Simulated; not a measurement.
# Eu2K2S4, r2SCAN: a self-consistent calculation at fixed positions

Program: an electronic-structure code (development build), plane waves with its own PAW datasets. The cell is disordered. It was generated, and needn't be a real material.

## Input

Lengths are in Å, energies in eV and positions fractional. Keys for the starting density, mixing and convergence are left out.

```yaml
crystal:
  lattice:
    - [6.694606, 1.120169, -0.136224]
    - [-0.09704, 5.872252, -0.308001]
    - [1.749707, 0.157883, 5.812055]
  atoms:
    - { symbol: Eu, position: [0.418463, 0.720759, 0.788064] }
    - { symbol: Eu, position: [0.894353, 0.628266, 0.96686] }
    - { symbol: K, position: [0.804406, 0.084091, 0.60701] }
    - { symbol: K, position: [0.243153, 0.227573, 0.176339] }
    - { symbol: S, position: [0.495046, 0.567888, 0.295801] }
    - { symbol: S, position: [0.15818, 0.745857, 0.273271] }
    - { symbol: S, position: [0.729939, 0.163347, 0.118132] }
    - { symbol: S, position: [0.190353, 0.226597, 0.694647] }
kpoints:
  mp_grid: { grid: [3, 3, 3], shift: [0.0, 0.0, 0.5] }
magnetization:
  spin_polarized: false
scf:
  occupations: { method: fermi_dirac }
hamiltonian:
  pseudopotentials: { kind: paw }
  xc: r2scan
basis:
  ecutwfc: 500
```

## Result

- Free energy: -24261.3091 eV per cell, -3032.6636 eV per atom (its zero depends on the PAW datasets)
- Energy extrapolated to zero smearing: -24261.1394 eV per cell
- Valence electrons: 76
- k-points at the start of the run: 14
- Spin: not polarised

Electrons near each atom are the smooth valence density's integral over a sphere (radii in Å: Eu 1.40, K 1.40, S 1.32). The spheres may overlap, only waves up to 11 Å⁻¹ are summed, and the values aren't ionic charges.

| Atom | Electrons |
|---|---|
| Eu 1 | 14.66 |
| Eu 2 | 14.65 |
| K 3 | 7.88 |
| K 4 | 7.92 |
| S 5 | 5.20 |
| S 6 | 5.26 |
| S 7 | 5.19 |
| S 8 | 5.23 |

Long-wave Fourier components of the smooth valence density, as the integral over the cell of the density times exp(-iG·r), in electrons:

| h k l | d, Å | Re | Im |
|---|---|---|---|
| 1 0 0 | 6.450 | 0.69 | -2.86 |
| 0 0 1 | 5.832 | 14.5 | 6.11 |
| 0 1 0 | 5.800 | -5.99 | 10.4 |
| 1 0 1 | 5.082 | 3.35 | -0.20 |
| 1 1 0 | 4.713 | 1.15 | -3.59 |
| 0 1 -1 | 4.270 | -0.33 | 7.56 |
| 1 -1 0 | 4.000 | 0.61 | 7.21 |
| 0 1 1 | 3.971 | -19.8 | 9.88 |
| 1 1 1 | 3.953 | -4.75 | 0.01 |
| 1 0 -1 | 3.831 | 7.35 | 6.58 |
| 1 -1 1 | 3.704 | -15.0 | -16.8 |
| 1 1 -1 | 3.433 | -21.0 | -3.95 |
| 2 0 1 | 3.226 | -11.9 | 15.4 |
| 2 0 0 | 3.225 | -5.13 | 16.1 |

This state isn't known to be the ground state. Spin polarisation was switched off, and a magnetic state may lie much lower.
